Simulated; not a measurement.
# Sb6As2S6, PBE: a self-consistent calculation at fixed positions

Program: an electronic-structure code (development build), plane waves with its own PAW datasets. The cell is a slab in vacuum. It was generated, and needn't be a real material.

## Input

Lengths are in Å, energies in eV and positions fractional. Keys for the starting density, mixing and convergence are left out.

```yaml
crystal:
  lattice:
    - [6.037791, 0.0, 0.0]
    - [-1.626577, -5.788547, 0.0]
    - [0.0, 0.0, 25.35601137]
  atoms:
    - { symbol: Sb, position: [0.936036, 0.538057, 0.33835987] }
    - { symbol: Sb, position: [0.526237, 0.144803, 0.53907535] }
    - { symbol: Sb, position: [0.565443, 0.916624, 0.33522623] }
    - { symbol: Sb, position: [0.187995, 0.557978, 0.54594458] }
    - { symbol: Sb, position: [0.692987, 0.700521, 0.45570446] }
    - { symbol: Sb, position: [0.252204, 0.348716, 0.66477377] }
    - { symbol: As, position: [0.234205, 0.221224, 0.4261792] }
    - { symbol: As, position: [0.815656, 0.824073, 0.63661533] }
    - { symbol: S, position: [0.181531, 0.818011, 0.42848985] }
    - { symbol: S, position: [0.856591, 0.469391, 0.635016] }
    - { symbol: S, position: [0.833109, 0.187611, 0.41441713] }
    - { symbol: S, position: [0.466746, 0.814534, 0.63497469] }
    - { symbol: S, position: [0.317168, 0.383853, 0.35534214] }
    - { symbol: S, position: [0.906558, 0.941026, 0.56028042] }
kpoints:
  mp_grid: { grid: [3, 3, 1], shift: [0.0, 0.0, 0.0] }
magnetization:
  spin_polarized: false
scf:
  occupations: { method: fermi_dirac, width: 0.0174 }
  lower_state_search: "off"
hamiltonian:
  pseudopotentials: { kind: paw }
  xc: pbe
efield:
  axis: 3
  dipole_correction: true
basis:
  ecutwfc: 420
```

## Result

- Free energy: -54025.2066 eV per cell, -3858.9433 eV per atom (its zero depends on the PAW datasets)
- Energy extrapolated to zero smearing: -54025.1978 eV per cell
- Valence electrons: 156
- k-points at the start of the run: 5
- Spin: not polarised

Electrons near each atom are the smooth valence density's integral over a sphere (radii in Å: Sb 1.40, As 1.40, S 1.32). The spheres may overlap, only waves up to 11 Å⁻¹ are summed, and the values aren't ionic charges.

| Atom | Electrons |
|---|---|
| Sb 1 | 12.81 |
| Sb 2 | 12.75 |
| Sb 3 | 12.81 |
| Sb 4 | 12.76 |
| Sb 5 | 12.76 |
| Sb 6 | 12.80 |
| As 7 | 14.29 |
| As 8 | 14.61 |
| S 9 | 5.15 |
| S 10 | 5.27 |
| S 11 | 5.18 |
| S 12 | 5.38 |
| S 13 | 5.46 |
| S 14 | 5.39 |

Long-wave Fourier components of the smooth valence density, as its integral over the cell times exp(-iG·r), in electrons:

| h k l | d, Å | Re | Im |
|---|---|---|---|
| 0 0 1 | 25.356 | -116 | -3.47 |
| 0 0 2 | 12.678 | 31.1 | 2.92 |
| 0 0 3 | 8.452 | 32.9 | 0.06 |
| 0 0 4 | 6.339 | -37.9 | -0.48 |
| 1 0 0 | 5.813 | -0.96 | -0.57 |
| 0 1 0 | 5.788 | -6.27 | 6.33 |
| 1 0 1 | 5.666 | 5.89 | 4.18 |
| 1 0 -1 | 5.666 | -2.31 | -0.90 |
| 0 1 1 | 5.643 | 2.95 | -5.66 |
| 0 1 -1 | 5.643 | 2.28 | -2.13 |
| 1 0 2 | 5.284 | -4.70 | -6.30 |
| 1 0 -2 | 5.284 | -3.74 | -2.00 |
| 0 1 2 | 5.266 | 8.56 | -0.31 |
| 0 1 -2 | 5.266 | -0.04 | -2.72 |

This state isn't known to be the ground state.
